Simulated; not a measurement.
# RuAl, r2SCAN: a self-consistent calculation at fixed positions

Program: an electronic-structure code (development build), plane waves with its own PAW datasets. The cell is disordered. It was generated, and needn't be a real material.

## Input

Lengths are in Å, energies in eV and positions fractional. Keys for the starting density, mixing and convergence are left out.

```yaml
crystal:
  lattice:
    - [2.868532, -0.313079, -0.239243]
    - [0.382814, 3.175161, -0.083535]
    - [0.372122, -0.23856, 3.208162]
  atoms:
    - { symbol: Ru, position: [0.657501, 0.37672, 0.23489] }
    - { symbol: Al, position: [0.078, 0.871162, 0.718472] }
kpoints:
  mp_grid: { grid: [6, 6, 6], shift: [0.0, 0.5, 0.5] }
magnetization:
  spin_polarized: false
scf:
  occupations: { method: fermi_dirac }
  lower_state_search: "off"
hamiltonian:
  pseudopotentials: { kind: paw }
  xc: r2scan
basis:
  ecutwfc: 500
```

## Result

- Free energy: -6432.0078 eV per cell, -3216.0039 eV per atom (its zero depends on the PAW datasets)
- Energy extrapolated to zero smearing: -6431.9792 eV per cell
- Valence electrons: 19
- k-points at the start of the run: 108
- Spin: not polarised

Electrons near each atom are the smooth valence density's integral over a sphere (radii in Å: Ru 1.40, Al 1.40). The spheres may overlap, only waves up to 11 Å⁻¹ are summed, and the values aren't ionic charges.

| Atom | Electrons |
|---|---|
| Ru 1 | 15.20 |
| Al 2 | 2.39 |

Long-wave Fourier components of the smooth valence density, as its integral over the cell times exp(-iG·r), in electrons:

| h k l | d, Å | Re | Im |
|---|---|---|---|
| 0 0 1 | 3.224 | 0.83 | -9.62 |
| 0 1 0 | 3.187 | -6.87 | -6.68 |
| 1 0 0 | 2.893 | -4.70 | 7.62 |
| 0 1 -1 | 2.371 | 4.71 | -5.83 |
| 1 0 1 | 2.199 | 5.15 | 4.10 |
| 0 1 1 | 2.175 | -4.91 | 4.16 |
| 1 1 0 | 2.160 | 6.24 | -1.39 |
| 1 -1 0 | 2.124 | -1.23 | -6.08 |
| 1 0 -1 | 2.110 | -5.44 | -2.84 |
| 1 -1 1 | 1.850 | -5.17 | 0.44 |
| 1 1 -1 | 1.818 | 1.48 | 4.81 |
| 1 1 1 | 1.772 | -0.46 | -4.75 |
| 1 -1 -1 | 1.706 | 4.26 | -1.19 |
| 0 0 2 | 1.612 | -3.50 | -0.64 |

This state isn't known to be the ground state.
